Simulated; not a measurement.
# Fe4As4S4, PBE: a self-consistent calculation at fixed positions

Program: an electronic-structure code (development build), plane waves with its own PAW datasets. The cell is strained, with displaced atoms. It was generated, and needn't be a real material.

## Input

Lengths are in Å, energies in eV and positions fractional. Keys for the starting density, mixing and convergence are left out.

```yaml
crystal:
  lattice:
    - [-4.857712, 0.039601, 3.269998]
    - [0.006052, -5.722305, -0.060738]
    - [4.832824, 0.029414, 3.233132]
  atoms:
    - { symbol: Fe, position: [0.274808, 0.021506, 0.277349] }
    - { symbol: Fe, position: [0.737258, 0.995668, 0.733093] }
    - { symbol: Fe, position: [0.724865, 0.493676, 0.208603] }
    - { symbol: Fe, position: [0.26323, 0.498766, 0.758049] }
    - { symbol: As, position: [0.853126, 0.874364, 0.166148] }
    - { symbol: As, position: [0.143005, 0.106909, 0.844914] }
    - { symbol: As, position: [0.162143, 0.377827, 0.356697] }
    - { symbol: As, position: [0.859249, 0.640225, 0.655364] }
    - { symbol: S, position: [0.337894, 0.865004, 0.661555] }
    - { symbol: S, position: [0.676333, 0.127359, 0.321597] }
    - { symbol: S, position: [0.6694, 0.368758, 0.836882] }
    - { symbol: S, position: [0.329488, 0.647514, 0.166581] }
kpoints:
  mp_grid: { grid: [4, 3, 4], shift: [0.5, 0.0, 0.0] }
magnetization:
  spin_polarized: false
scf:
  occupations: { method: fermi_dirac }
  lower_state_search: "off"
hamiltonian:
  pseudopotentials: { kind: paw }
  xc: pbe
basis:
  ecutwfc: 420
```

## Result

- Free energy: -40958.3973 eV per cell, -3413.1998 eV per atom (its zero depends on the PAW datasets)
- Energy extrapolated to zero smearing: -40958.3071 eV per cell
- Valence electrons: 148
- k-points at the start of the run: 24
- Spin: not polarised

Electrons near each atom are the smooth valence density's integral over a sphere (radii in Å: Fe 1.40, As 1.40, S 1.32). The spheres may overlap, only waves up to 11 Å⁻¹ are summed, and the values aren't ionic charges.

| Atom | Electrons |
|---|---|
| Fe 1 | 16.27 |
| Fe 2 | 16.25 |
| Fe 3 | 16.20 |
| Fe 4 | 16.19 |
| As 5 | 14.35 |
| As 6 | 14.28 |
| As 7 | 14.34 |
| As 8 | 14.23 |
| S 9 | 5.52 |
| S 10 | 5.56 |
| S 11 | 5.51 |
| S 12 | 5.43 |

Long-wave Fourier components of the smooth valence density, as its integral over the cell times exp(-iG·r), in electrons:

| h k l | d, Å | Re | Im |
|---|---|---|---|
| 0 1 0 | 5.721 | 1.95 | 0.36 |
| 1 0 0 | 5.418 | 15.3 | -0.64 |
| 0 0 1 | 5.380 | -0.80 | 0.43 |
| 1 0 -1 | 4.845 | -0.79 | 1.63 |
| 1 -1 0 | 3.971 | 19.7 | -0.72 |
| 0 1 -1 | 3.952 | 9.28 | -0.25 |
| 1 1 0 | 3.898 | -16.7 | 3.00 |
| 0 1 1 | 3.888 | 3.30 | 0.19 |
| 1 -1 -1 | 3.701 | 33.6 | -2.43 |
| 1 1 -1 | 3.694 | 37.5 | -5.24 |
| 1 0 1 | 3.251 | -0.31 | 6.79 |
| 2 0 -1 | 2.902 | -0.28 | -3.64 |
| 1 0 -2 | 2.884 | -35.7 | -1.67 |
| 0 2 0 | 2.861 | 43.4 | -0.83 |

This state isn't known to be the ground state.
